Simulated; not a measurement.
# Sn12Ni4Sr4, a composed functional: a self-consistent calculation at fixed positions

Program: an electronic-structure code (development build), plane waves with its own PAW datasets. The cell is disordered. It was generated, and needn't be a real material.

## Input

Lengths are in Å, energies in eV and positions fractional. Keys for the starting density, mixing and convergence are left out.

```yaml
crystal:
  lattice:
    - [7.979746, -1.035467, 0.353236]
    - [-1.460707, 8.957583, -0.921219]
    - [0.272951, -0.916755, 7.904354]
  atoms:
    - { symbol: Sn, position: [0.357193, 0.205273, 0.978091] }
    - { symbol: Sn, position: [0.573891, 0.251975, 0.669207] }
    - { symbol: Sn, position: [0.068082, 0.519747, 0.943766] }
    - { symbol: Sn, position: [0.979941, 0.326222, 0.602749] }
    - { symbol: Sn, position: [0.713408, 0.534842, 0.03675] }
    - { symbol: Sn, position: [0.627109, 0.724555, 0.525528] }
    - { symbol: Sn, position: [0.810492, 0.012418, 0.411515] }
    - { symbol: Sn, position: [0.414267, 0.928767, 0.50459] }
    - { symbol: Sn, position: [0.779283, 0.079157, 0.785929] }
    - { symbol: Sn, position: [0.173154, 0.686232, 0.660151] }
    - { symbol: Sn, position: [0.078495, 0.913911, 0.943046] }
    - { symbol: Sn, position: [0.35802, 0.451638, 0.639926] }
    - { symbol: Ni, position: [0.082738, 0.198998, 0.238221] }
    - { symbol: Ni, position: [0.100051, 0.025869, 0.635641] }
    - { symbol: Ni, position: [0.810851, 0.594185, 0.706342] }
    - { symbol: Ni, position: [0.312118, 0.006536, 0.214482] }
    - { symbol: Sr, position: [0.491682, 0.793633, 0.928389] }
    - { symbol: Sr, position: [0.002741, 0.733649, 0.324268] }
    - { symbol: Sr, position: [0.696551, 0.227126, 0.190405] }
    - { symbol: Sr, position: [0.339975, 0.535173, 0.233717] }
kpoints:
  mp_grid: { grid: [3, 2, 3], shift: [0.5, 0.5, 0.5] }
magnetization:
  spin_polarized: false
scf:
  occupations: { method: fermi_dirac, width: 0.1107 }
  lower_state_search: "off"
hamiltonian:
  pseudopotentials: { kind: paw }
  xc: { exchange: { slater: 0.58, rpw86: 0.42 }, correlation: lyp }
basis:
  ecutwfc: 420
```

## Result

- Free energy: -108175.9272 eV per cell, -5408.7964 eV per atom (its zero depends on the PAW datasets)
- Energy extrapolated to zero smearing: -108175.6240 eV per cell
- Valence electrons: 280
- k-points at the start of the run: 9
- Spin: not polarised

Electrons near each atom are the smooth valence density's integral over a sphere (radii in Å: Sn 1.40, Ni 1.38, Sr 1.40). The spheres may overlap, only waves up to 11 Å⁻¹ are summed, and the values aren't ionic charges.

| Atom | Electrons |
|---|---|
| Sn 1 | 12.25 |
| Sn 2 | 12.29 |
| Sn 3 | 12.30 |
| Sn 4 | 12.30 |
| Sn 5 | 12.30 |
| Sn 6 | 12.34 |
| Sn 7 | 12.34 |
| Sn 8 | 12.29 |
| Sn 9 | 12.32 |
| Sn 10 | 12.42 |
| Sn 11 | 12.20 |
| Sn 12 | 12.28 |
| Ni 13 | 17.21 |
| Ni 14 | 17.20 |
| Ni 15 | 17.25 |
| Ni 16 | 17.29 |
| Sr 17 | 8.07 |
| Sr 18 | 8.11 |
| Sr 19 | 8.06 |
| Sr 20 | 8.10 |

Long-wave Fourier components of the smooth valence density, as the integral over the cell of the density times exp(-iG·r), in electrons:

| h k l | d, Å | Re | Im |
|---|---|---|---|
| 0 1 0 | 8.553 | 19.2 | -6.34 |
| 0 0 1 | 7.765 | -18.6 | 30.1 |
| 1 0 0 | 7.706 | 19.7 | -14.2 |
| 1 -1 0 | 6.726 | 7.01 | -16.8 |
| 0 1 -1 | 6.430 | -0.88 | 14.0 |
| 1 -1 1 | 5.627 | 5.07 | -33.1 |
| 1 0 1 | 5.557 | -19.2 | -3.03 |
| 1 0 -1 | 5.387 | 18.9 | -14.9 |
| 0 1 1 | 5.247 | -25.1 | -33.0 |
| 1 1 0 | 5.069 | 0.27 | -24.2 |
| 1 -1 -1 | 4.673 | -9.82 | -21.3 |
| 1 1 -1 | 4.452 | 11.6 | -6.60 |
| 0 2 0 | 4.277 | 24.6 | -34.1 |
| 1 -2 0 | 4.275 | -7.97 | 2.15 |

This state isn't known to be the ground state. Spin polarisation was switched off, and a magnetic state may lie much lower.
